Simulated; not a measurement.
# O6Cu3LuSr2, r2SCAN: a self-consistent calculation at fixed positions

Program: an electronic-structure code (development build), plane waves with its own PAW datasets. The cell is a known structure type with other elements put in, at an estimated volume. It was generated, and needn't be a real material.

## Input

Lengths are in Å, energies in eV and positions fractional. Keys for the starting density, mixing and convergence are left out.

```yaml
crystal:
  lattice:
    - [3.802124, 0.0, 0.0]
    - [0.0, 3.802124, 0.0]
    - [0.0, 0.0, 11.72451]
  atoms:
    - { symbol: O, position: [0.0, 0.0, 0.1521] }
    - { symbol: O, position: [0.0, 0.0, 0.8479] }
    - { symbol: Cu, position: [0.0, 0.0, 0.3636] }
    - { symbol: Cu, position: [0.0, 0.0, 0.6364] }
    - { symbol: Lu, position: [0.5, 0.5, 0.5] }
    - { symbol: Sr, position: [0.5, 0.5, 0.1957] }
    - { symbol: Sr, position: [0.5, 0.5, 0.8043] }
    - { symbol: Cu, position: [0.0, 0.0, 0.0] }
    - { symbol: O, position: [0.0, 0.5, 0.3816] }
    - { symbol: O, position: [0.5, 0.0, 0.3816] }
    - { symbol: O, position: [0.0, 0.5, 0.6184] }
    - { symbol: O, position: [0.5, 0.0, 0.6184] }
kpoints:
  mp_grid: { grid: [5, 5, 2], shift: [0.0, 0.0, 0.0] }
magnetization:
  spin_polarized: false
scf:
  occupations: { method: cold, width: 0.0113 }
  lower_state_search: "off"
hamiltonian:
  pseudopotentials: { kind: paw }
  xc: r2scan
basis:
  ecutwfc: 500
```

## Result

- Free energy: -45168.6875 eV per cell, -3764.0573 eV per atom (its zero depends on the PAW datasets)
- Energy extrapolated to zero smearing: -45168.6874 eV per cell
- Valence electrons: 138
- k-points at the start of the run: 12
- Spin: not polarised

Electrons near each atom are the smooth valence density's integral over a sphere (radii in Å: O 0.95, Cu 1.40, Lu 1.40, Sr 1.40). The spheres may overlap, only waves up to 11 Å⁻¹ are summed, and the values aren't ionic charges.

| Atom | Electrons |
|---|---|
| O 1 | 5.66 |
| O 2 | 5.66 |
| Cu 3 | 19.38 |
| Cu 4 | 19.38 |
| Lu 5 | 23.03 |
| Sr 6 | 7.96 |
| Sr 7 | 7.96 |
| Cu 8 | 19.31 |
| O 9 | 5.75 |
| O 10 | 5.75 |
| O 11 | 5.75 |
| O 12 | 5.75 |

Long-wave Fourier components of the smooth valence density, as its integral over the cell times exp(-iG·r), in electrons:

| h k l | d, Å | Re | Im |
|---|---|---|---|
| 0 0 1 | 11.725 | -34.2 | 0.00 |
| 0 0 2 | 5.862 | 20.6 | 0.00 |
| 0 0 3 | 3.908 | 15.7 | 0.00 |
| 0 1 0 | 3.802 | 26.8 | 0.00 |
| 1 0 0 | 3.802 | 26.8 | 0.00 |
| 0 1 1 | 3.617 | 16.3 | 0.00 |
| 0 1 -1 | 3.617 | 16.3 | 0.00 |
| 1 0 1 | 3.617 | 16.3 | 0.00 |
| 1 0 -1 | 3.617 | 16.3 | 0.00 |
| 0 1 2 | 3.190 | -2.55 | 0.00 |
| 0 1 -2 | 3.190 | -2.55 | 0.00 |
| 1 0 2 | 3.190 | -2.55 | 0.00 |
| 1 0 -2 | 3.190 | -2.55 | 0.00 |
| 0 0 4 | 2.931 | -18.8 | 0.00 |

This state isn't known to be the ground state.
